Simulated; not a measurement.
# CoO2H2, HSE06: a self-consistent calculation at fixed positions

Program: an electronic-structure code (development build), plane waves with its own PAW datasets. The cell is a crystal's, with a point defect. It was generated, and needn't be a real material.

## Input

Lengths are in Å, energies in eV and positions fractional. Keys for the starting density, mixing and convergence are left out.

```yaml
crystal:
  lattice:
    - [3.0866, -0.056292, 0.00305]
    - [-1.592051, 2.842897, -0.044409]
    - [0.004454, -0.072319, 4.381534]
  atoms:
    - { symbol: Co, position: [0.995704, 0.017909, 0.015102] }
    - { symbol: O, position: [0.332583, 0.655577, 0.219264] }
    - { symbol: H, position: [0.656747, 0.348676, 0.77214] }
    - { symbol: H, position: [0.307591, 0.632705, 0.423462] }
    - { symbol: O, position: [0.676419, 0.31916, 0.568171] }
kpoints:
  mp_grid: { grid: [5, 4, 3], shift: [0, 0, 0] }
magnetization:
  spin_polarized: false
scf:
  occupations: { method: fermi_dirac }
hamiltonian:
  pseudopotentials: { kind: paw }
  xc: hse06
basis:
  ecutwfc: 420
```

## Result

The hybrid ran on the mesh above. Its free energy and density were then corrected to a 7×6×4 mesh, by adding the change that a PBE run showed between the two meshes.

- Free energy: -6285.3449 eV per cell, -1257.0690 eV per atom (its zero depends on the PAW datasets)
- Valence electrons: 31
- k-points at the start of the run: 31
- Spin: not polarised

Electrons near each atom are the smooth valence density's integral over a sphere (radii in Å: Co 1.39, O 0.95, H 0.66). The spheres may overlap, only waves up to 11 Å⁻¹ are summed, and the values aren't ionic charges.

| Atom | Electrons |
|---|---|
| Co 1 | 16.37 |
| O 2 | 5.91 |
| H 3 | 1.30 |
| H 4 | 1.23 |
| O 5 | 5.84 |

Long-wave Fourier components of the smooth valence density, as the integral over the cell of the density times exp(-iG·r), in electrons:

| h k l | d, Å | Re | Im |
|---|---|---|---|
| 0 0 1 | 4.380 | 9.86 | -3.93 |
| 0 1 0 | 2.812 | 7.18 | -1.79 |
| 1 -1 0 | 2.746 | 6.98 | 2.06 |
| 1 0 0 | 2.665 | 7.44 | 0.43 |
| 0 1 -1 | 2.401 | 7.28 | 1.96 |
| 1 -1 1 | 2.344 | 17.8 | 3.92 |
| 0 1 1 | 2.333 | 16.5 | 2.31 |
| 1 -1 -1 | 2.310 | 7.36 | 4.81 |
| 1 0 -1 | 2.291 | 16.7 | -2.77 |
| 1 0 1 | 2.263 | 6.91 | -2.97 |
| 0 0 2 | 2.190 | 9.04 | -5.60 |
| 0 1 -2 | 1.755 | 10.4 | -3.44 |
| 1 -1 2 | 1.726 | 7.81 | -1.86 |
| 1 0 -2 | 1.704 | 7.54 | 3.56 |

This state isn't known to be the ground state. Spin polarisation was switched off, and a magnetic state may lie much lower.
